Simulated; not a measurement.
# BeO8AuSe2, PBE: a self-consistent calculation at fixed positions

Program: an electronic-structure code (development build), plane waves with its own PAW datasets. The cell is a crystal's, with a point defect. It was generated, and needn't be a real material.

## Input

Lengths are in Å, energies in eV and positions fractional. Keys for the starting density, mixing and convergence are left out.

```yaml
crystal:
  lattice:
    - [0.001283, 4.892735, -0.001543]
    - [5.045199, -2.445043, 0.005037]
    - [3.075474, 0.002762, -6.193526]
  atoms:
    - { symbol: Be, position: [0.509618, 0.014973, 0.481634] }
    - { symbol: O, position: [0.694202, 0.330784, 0.087322] }
    - { symbol: O, position: [0.339888, 0.64778, 0.918064] }
    - { symbol: Au, position: [0.027253, 0.023943, 0.008687] }
    - { symbol: O, position: [0.344258, 0.219784, 0.801027] }
    - { symbol: O, position: [0.127318, 0.768005, 0.205275] }
    - { symbol: O, position: [0.663598, 0.793153, 0.209692] }
    - { symbol: O, position: [0.855813, 0.224171, 0.794819] }
    - { symbol: Se, position: [0.698931, 0.41493, 0.841991] }
    - { symbol: Se, position: [0.297285, 0.597109, 0.151407] }
    - { symbol: O, position: [0.840871, 0.718937, 0.646469] }
    - { symbol: O, position: [0.151825, 0.28514, 0.332562] }
kpoints:
  mp_grid: { grid: [4, 4, 3], shift: [0.0, 0.5, 0.0] }
magnetization:
  spin_polarized: false
scf:
  occupations: { method: fermi_dirac }
  lower_state_search: "off"
hamiltonian:
  pseudopotentials: { kind: paw }
  xc: pbe
basis:
  ecutwfc: 420
```

## Result

- Free energy: -28697.1305 eV per cell, -2391.4275 eV per atom (its zero depends on the PAW datasets)
- Energy extrapolated to zero smearing: -28697.0830 eV per cell
- Valence electrons: 101
- k-points at the start of the run: 24
- Spin: not polarised

Electrons near each atom are the smooth valence density's integral over a sphere (radii in Å: Be 1.31, O 0.95, Au 1.40, Se 1.40). The spheres may overlap, only waves up to 11 Å⁻¹ are summed, and the values aren't ionic charges.

| Atom | Electrons |
|---|---|
| Be 1 | 0.80 |
| O 2 | 5.88 |
| O 3 | 5.96 |
| Au 4 | 19.55 |
| O 5 | 6.05 |
| O 6 | 5.99 |
| O 7 | 5.83 |
| O 8 | 5.87 |
| Se 9 | 18.89 |
| Se 10 | 19.02 |
| O 11 | 5.88 |
| O 12 | 5.93 |

Long-wave Fourier components of the smooth valence density, as its integral over the cell times exp(-iG·r), in electrons:

| h k l | d, Å | Re | Im |
|---|---|---|---|
| 0 0 1 | 6.196 | 40.9 | -1.39 |
| 0 1 1 | 4.807 | 17.5 | -4.53 |
| 0 1 0 | 4.521 | -10.1 | -1.94 |
| 1 0 0 | 4.303 | 8.44 | -1.35 |
| 1 -1 0 | 4.303 | 9.73 | 0.51 |
| 1 0 1 | 3.948 | -17.3 | -5.45 |
| 1 -1 -1 | 3.945 | -17.9 | 0.03 |
| 0 1 2 | 3.339 | 37.3 | -2.56 |
| 1 -1 1 | 3.230 | 20.5 | 1.48 |
| 1 0 -1 | 3.229 | 21.2 | -0.71 |
| 0 0 2 | 3.098 | -10.1 | -1.69 |
| 0 1 -1 | 3.062 | -16.2 | -0.82 |
| 1 0 2 | 2.813 | 3.56 | -5.04 |
| 1 -1 -2 | 2.811 | 1.78 | -0.48 |

This state isn't known to be the ground state.
